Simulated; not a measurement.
# SnLiPd2, HSE06: a self-consistent calculation at fixed positions

Program: an electronic-structure code (development build), plane waves with its own PAW datasets. The cell matches entry 1538716 of the Crystallography Open Database, at 1.039 times its volume per atom.

## Input

Lengths are in Å, energies in eV and positions fractional. Keys for the starting density, mixing and convergence are left out.

```yaml
crystal:
  lattice:
    - [0.0, 3.17202342, 3.17202342]
    - [3.17202342, 0.0, 3.17202342]
    - [3.17202342, 3.17202342, 0.0]
  atoms:
    - { symbol: Sn, position: [0.0, 0.0, 0.0], spin: 0.0 }
    - { symbol: Li, position: [0.5, 0.5, 0.5], spin: 0.0 }
    - { symbol: Pd, position: [0.25, 0.25, 0.25], spin: 1.0 }
    - { symbol: Pd, position: [0.75, 0.75, 0.75], spin: 1.0 }
kpoints:
  mp_grid: { grid: [3, 3, 3], shift: [0, 0, 0] }
magnetization:
  spin_polarized: true
scf:
  occupations: { method: fermi_dirac }
hamiltonian:
  pseudopotentials: { kind: paw }
  xc: hse06
basis:
  ecutwfc: 420
```

## Result

The hybrid ran on the mesh above. Its free energy and density were then corrected to a 5×5×5 mesh, by adding the change that a PBE run showed between the two meshes.

- Free energy: -20186.7768 eV per cell, -5046.6942 eV per atom (its zero depends on the PAW datasets)
- Valence electrons: 53
- k-points at the start of the run: 4
- Spin: collinear, with every site's spin moment under 0.01 μB

Electrons near each atom are the smooth valence density's integral over a sphere (radii in Å: Sn 1.40, Li 1.40, Pd 1.40). The spheres may overlap, only waves up to 11 Å⁻¹ are summed, and the values aren't ionic charges.

| Atom | Electrons |
|---|---|
| Sn 1 | 12.34 |
| Li 2 | 2.92 |
| Pd 3 | 17.35 |
| Pd 4 | 17.35 |

Long-wave Fourier components of the smooth valence density, as its integral over the cell times exp(-iG·r), in electrons:

| h k l | d, Å | Re | Im |
|---|---|---|---|
| 0 0 1 | 3.663 | 7.35 | 0.00 |
| 0 1 0 | 3.663 | 7.35 | 0.00 |
| 1 0 0 | 3.663 | 7.35 | 0.00 |
| 1 1 1 | 3.663 | 7.35 | 0.00 |
| 0 1 1 | 3.172 | -14.0 | 0.00 |
| 1 0 1 | 3.172 | -14.0 | 0.00 |
| 1 1 0 | 3.172 | -14.0 | 0.00 |
| 0 1 -1 | 2.243 | 25.0 | 0.00 |
| 1 0 -1 | 2.243 | 25.0 | 0.00 |
| 1 1 2 | 2.243 | 25.0 | 0.00 |
| 1 2 1 | 2.243 | 25.0 | 0.00 |
| 1 -1 0 | 2.243 | 25.0 | 0.00 |
| 2 1 1 | 2.243 | 25.0 | 0.00 |
| 0 1 2 | 1.913 | 3.45 | 0.00 |

This state isn't known to be the ground state.
